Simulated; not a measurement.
# Ti2O4, HSE06: a self-consistent calculation at fixed positions

Program: an electronic-structure code (development build), plane waves with its own PAW datasets. The cell matches entry 1530151 of the Crystallography Open Database, at 1.000 times its volume per atom.

## Input

Lengths are in Å, energies in eV and positions fractional. Keys for the starting density, mixing and convergence are left out.

```yaml
crystal:
  lattice:
    - [-1.89, 1.89, 4.755]
    - [1.89, -1.89, 4.755]
    - [1.89, 1.89, -4.755]
  atoms:
    - { symbol: Ti, position: [0.0, 0.0, 0.0], spin: 1.0 }
    - { symbol: Ti, position: [0.75, 0.25, 0.5], spin: 1.0 }
    - { symbol: O, position: [0.1775, 0.1775, 0.0], spin: 0.0 }
    - { symbol: O, position: [0.9275, 0.4275, 0.5], spin: 0.0 }
    - { symbol: O, position: [0.5725, 0.0725, 0.5], spin: 0.0 }
    - { symbol: O, position: [0.8225, 0.8225, 0.0], spin: 0.0 }
kpoints:
  mp_grid: { grid: [3, 3, 4], shift: [0, 0, 0] }
magnetization:
  spin_polarized: true
scf:
  occupations: { method: fermi_dirac }
hamiltonian:
  pseudopotentials: { kind: paw }
  xc: hse06
basis:
  ecutwfc: 420
```

## Result

The hybrid ran on the mesh above. Its free energy and density were then corrected to a 5×5×7 mesh, by adding the change that a PBE run showed between the two meshes.

- Free energy: -7271.6153 eV per cell, -1211.9359 eV per atom (its zero depends on the PAW datasets)
- Valence electrons: 48
- k-points at the start of the run: 14
- Spin: collinear, with every site's spin moment under 0.01 μB

Electrons near each atom are the smooth valence density's integral over a sphere (radii in Å: Ti 1.40, O 0.95). The spheres may overlap, only waves up to 11 Å⁻¹ are summed, and the values aren't ionic charges.

| Atom | Electrons |
|---|---|
| Ti 1 | 12.98 |
| Ti 2 | 12.98 |
| O 3 | 5.96 |
| O 4 | 5.96 |
| O 5 | 5.96 |
| O 6 | 5.96 |

Long-wave Fourier components of the smooth valence density, as its integral over the cell times exp(-iG·r), in electrons:

| h k l | d, Å | Re | Im |
|---|---|---|---|
| 1 0 -1 | 3.513 | 12.3 | -12.3 |
| 0 1 0 | 3.513 | 12.3 | -12.3 |
| 0 1 -1 | 3.513 | 12.3 | 12.3 |
| 1 0 0 | 3.513 | 12.3 | 12.3 |
| 2 1 -2 | 2.429 | -1.71 | -1.71 |
| 1 2 -2 | 2.429 | -1.71 | 1.71 |
| 1 2 -1 | 2.429 | -1.71 | -1.71 |
| 2 1 -1 | 2.429 | -1.71 | 1.71 |
| 2 2 -2 | 2.377 | 7.65 | 0.00 |
| 2 0 -1 | 2.330 | 2.33 | 0.00 |
| 0 2 -1 | 2.330 | 2.33 | 0.00 |
| 1 1 0 | 2.330 | 2.33 | 0.00 |
| 1 1 -2 | 2.330 | 2.33 | 0.00 |
| 1 -1 1 | 1.890 | 20.5 | 0.00 |

This state isn't known to be the ground state. A hybrid can settle in a wrong state on a partly filled d or f shell, so these values are doubtful.
